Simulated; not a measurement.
# CsCrP2S6O, a composed functional: a self-consistent calculation at fixed positions

Program: an electronic-structure code (development build), plane waves with its own PAW datasets. The cell is a crystal's, with a point defect. It was generated, and needn't be a real material.

## Input

Lengths are in Å, energies in eV and positions fractional. Keys for the starting density, mixing and convergence are left out.

```yaml
crystal:
  lattice:
    - [4.209147, 4.743262, -0.027331]
    - [4.343257, -4.863893, -0.043336]
    - [0.941027, -0.023715, -6.722669]
  atoms:
    - { symbol: Cs, position: [0.898753, 0.093543, 0.994606] }
    - { symbol: Cr, position: [0.482519, 0.513619, 0.498994] }
    - { symbol: P, position: [0.938444, 0.666211, 0.570971] }
    - { symbol: P, position: [0.348954, 0.069452, 0.439415] }
    - { symbol: S, position: [0.68012, 0.659177, 0.764902] }
    - { symbol: S, position: [0.362442, 0.33081, 0.231481] }
    - { symbol: S, position: [0.838261, 0.512259, 0.32628] }
    - { symbol: S, position: [0.482211, 0.156495, 0.667746] }
    - { symbol: S, position: [0.178404, 0.543105, 0.721933] }
    - { symbol: S, position: [0.455318, 0.832385, 0.282553] }
    - { symbol: O, position: [0.014721, 0.998024, 0.49117] }
kpoints:
  mp_grid: { grid: [3, 3, 3], shift: [0.0, 0.0, 0.0] }
magnetization:
  spin_polarized: false
scf:
  occupations: { method: fermi_dirac }
  lower_state_search: "off"
hamiltonian:
  pseudopotentials: { kind: paw }
  xc: { exchange: { rpw86: 0.73, slater: 0.27 }, correlation: lda }
total_charge: 2
basis:
  ecutwfc: 420
```

## Result

- Free energy: -16727.9982 eV per cell, -1520.7271 eV per atom (its zero depends on the PAW datasets)
- Energy extrapolated to zero smearing: -16727.8876 eV per cell
- Valence electrons: 73
- k-points at the start of the run: 14
- Spin: not polarised

Electrons near each atom are the smooth valence density's integral over a sphere (radii in Å: Cs 1.40, Cr 1.40, P 1.39, S 1.32, O 0.95). The spheres may overlap, only waves up to 11 Å⁻¹ are summed, and the values aren't ionic charges.

| Atom | Electrons |
|---|---|
| Cs 1 | 6.62 |
| Cr 2 | 13.21 |
| P 3 | 4.97 |
| P 4 | 5.18 |
| S 5 | 5.33 |
| S 6 | 5.25 |
| S 7 | 5.18 |
| S 8 | 5.42 |
| S 9 | 5.27 |
| S 10 | 5.25 |
| O 11 | 5.36 |

Long-wave Fourier components of the smooth valence density, as its integral over the cell times exp(-iG·r), in electrons:

| h k l | d, Å | Re | Im |
|---|---|---|---|
| 0 0 1 | 6.715 | -24.2 | 0.02 |
| 0 1 0 | 6.435 | -9.09 | 0.75 |
| 1 0 0 | 6.263 | -10.1 | -0.94 |
| 0 1 1 | 4.934 | 7.48 | -7.19 |
| 1 0 1 | 4.845 | 8.53 | 8.78 |
| 1 -1 0 | 4.802 | 16.2 | -1.94 |
| 0 1 -1 | 4.403 | 12.5 | -2.19 |
| 1 0 -1 | 4.354 | 12.5 | 2.60 |
| 1 1 0 | 4.229 | 6.67 | 0.66 |
| 1 -1 -1 | 3.912 | -9.51 | 9.09 |
| 1 -1 1 | 3.901 | -10.5 | 9.06 |
| 1 1 1 | 3.841 | -11.8 | -0.57 |
| 1 1 -1 | 3.363 | -0.64 | 1.04 |
| 0 0 2 | 3.357 | 6.07 | 0.59 |

This state isn't known to be the ground state.
